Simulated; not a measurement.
# NiCl2, B3LYP: a self-consistent calculation at fixed positions

Program: an electronic-structure code (development build), plane waves with its own PAW datasets. The cell is a known structure type with other elements put in, then strained and with its atoms displaced. It was generated, and needn't be a real material.

## Input

Lengths are in Å, energies in eV and positions fractional. Keys for the starting density, mixing and convergence are left out.

```yaml
crystal:
  lattice:
    - [1.686923, 3.135251, 0.007853]
    - [-1.613448, 3.09283, 0.064794]
    - [-0.09562, 0.070434, 5.770671]
  atoms:
    - { symbol: Ni, position: [0.002586, 0.988616, 0.00838], spin: 2.0 }
    - { symbol: Cl, position: [0.323157, 0.349588, 0.244417] }
    - { symbol: Cl, position: [0.654745, 0.680019, 0.75187] }
kpoints:
  mp_grid: { grid: [6, 6, 3], shift: [0, 0, 0] }
magnetization:
  spin_polarized: true
scf:
  occupations: { method: fermi_dirac }
hamiltonian:
  pseudopotentials: { kind: paw }
  xc: b3lyp
basis:
  ecutwfc: 420
```

## Result

- Free energy: -8018.4147 eV per cell, -2672.8049 eV per atom (its zero depends on the PAW datasets)
- Energy extrapolated to zero smearing: -8018.4147 eV per cell
- Valence electrons: 32
- k-points at the start of the run: 56
- Spin: collinear
- Total spin moment of the cell: about 2.0 μB

Electrons near each atom are the smooth valence density's integral over a sphere (radii in Å: Ni 1.38, Cl 1.28). The spheres may overlap, only waves up to 11 Å⁻¹ are summed, and the values aren't ionic charges. The spin moments are the program's own, from other spheres that don't overlap.

| Atom | Electrons | Spin moment, μB |
|---|---|---|
| Ni 1 | 17.21 | 1.63 |
| Cl 2 | 6.30 | 0.14 |
| Cl 3 | 6.26 | 0.16 |

Long-wave Fourier components of the smooth valence density, as its integral over the cell times exp(-iG·r), in electrons:

| h k l | d, Å | Re | Im |
|---|---|---|---|
| 0 0 1 | 5.767 | 16.6 | -0.83 |
| 1 1 0 | 3.113 | 10.1 | 0.85 |
| 1 0 0 | 2.945 | 9.89 | -0.46 |
| 0 1 0 | 2.884 | 9.79 | 1.26 |
| 0 0 2 | 2.883 | 6.54 | -1.56 |
| 1 1 1 | 2.768 | 18.3 | -0.03 |
| 1 1 -1 | 2.712 | 7.36 | 1.58 |
| 1 0 -1 | 2.643 | 17.5 | 0.74 |
| 0 1 1 | 2.623 | 7.63 | 0.66 |
| 1 0 1 | 2.603 | 7.60 | -1.27 |
| 0 1 -1 | 2.538 | 16.7 | 1.07 |
| 1 1 2 | 2.142 | 13.0 | -0.56 |
| 1 1 -2 | 2.090 | 12.1 | 1.68 |
| 0 1 2 | 2.083 | 12.3 | -0.46 |

This state isn't known to be the ground state.
